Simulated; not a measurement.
# ScH2, PBE: a self-consistent calculation at fixed positions

Program: an electronic-structure code (development build), plane waves with its own PAW datasets. The cell is strained, with displaced atoms. It was generated, and needn't be a real material.

## Input

Lengths are in Å, energies in eV and positions fractional. Keys for the starting density, mixing and convergence are left out.

```yaml
crystal:
  lattice:
    - [-0.043554, 2.44161, 2.51633]
    - [2.402241, 0.022282, 2.450494]
    - [2.381186, 2.354719, 0.043337]
  atoms:
    - { symbol: Sc, position: [0.985365, 0.005277, 0.9907] }
    - { symbol: H, position: [0.293832, 0.239513, 0.122647] }
    - { symbol: H, position: [0.669368, 0.69175, 0.818337] }
kpoints:
  mp_grid: { grid: [6, 6, 7], shift: [0.5, 0.0, 0.5] }
magnetization:
  spin_polarized: false
scf:
  occupations: { method: fermi_dirac, width: 0.0414 }
  lower_state_search: "off"
hamiltonian:
  pseudopotentials: { kind: paw }
  xc: pbe
basis:
  ecutwfc: 420
```

## Result

- Free energy: -2169.1589 eV per cell, -723.0530 eV per atom (its zero depends on the PAW datasets)
- Energy extrapolated to zero smearing: -2169.1562 eV per cell
- Valence electrons: 13
- k-points at the start of the run: 126
- Spin: not polarised

Electrons near each atom are the smooth valence density's integral over a sphere (radii in Å: Sc 1.40, H 0.66). The spheres may overlap, only waves up to 11 Å⁻¹ are summed, and the values aren't ionic charges.

| Atom | Electrons |
|---|---|
| Sc 1 | 9.65 |
| H 2 | 0.70 |
| H 3 | 0.70 |

Long-wave Fourier components of the smooth valence density, as its integral over the cell times exp(-iG·r), in electrons:

| h k l | d, Å | Re | Im |
|---|---|---|---|
| 1 0 0 | 2.870 | 5.48 | 0.49 |
| 1 1 1 | 2.801 | 5.79 | 0.64 |
| 0 1 0 | 2.769 | 5.63 | -0.24 |
| 0 0 1 | 2.735 | 6.58 | 0.48 |
| 1 1 0 | 2.460 | 4.24 | -0.06 |
| 0 1 1 | 2.413 | 4.15 | -0.32 |
| 1 0 1 | 2.385 | 3.92 | 0.41 |
| 2 1 1 | 1.752 | 3.84 | 1.14 |
| 1 0 -1 | 1.730 | 3.70 | 0.08 |
| 1 -1 0 | 1.719 | 3.91 | 0.32 |
| 1 2 1 | 1.715 | 3.73 | 0.78 |
| 0 1 -1 | 1.675 | 3.59 | -0.26 |
| 1 1 2 | 1.674 | 3.46 | 0.90 |
| 2 1 0 | 1.503 | 2.76 | 0.55 |

This state isn't known to be the ground state.
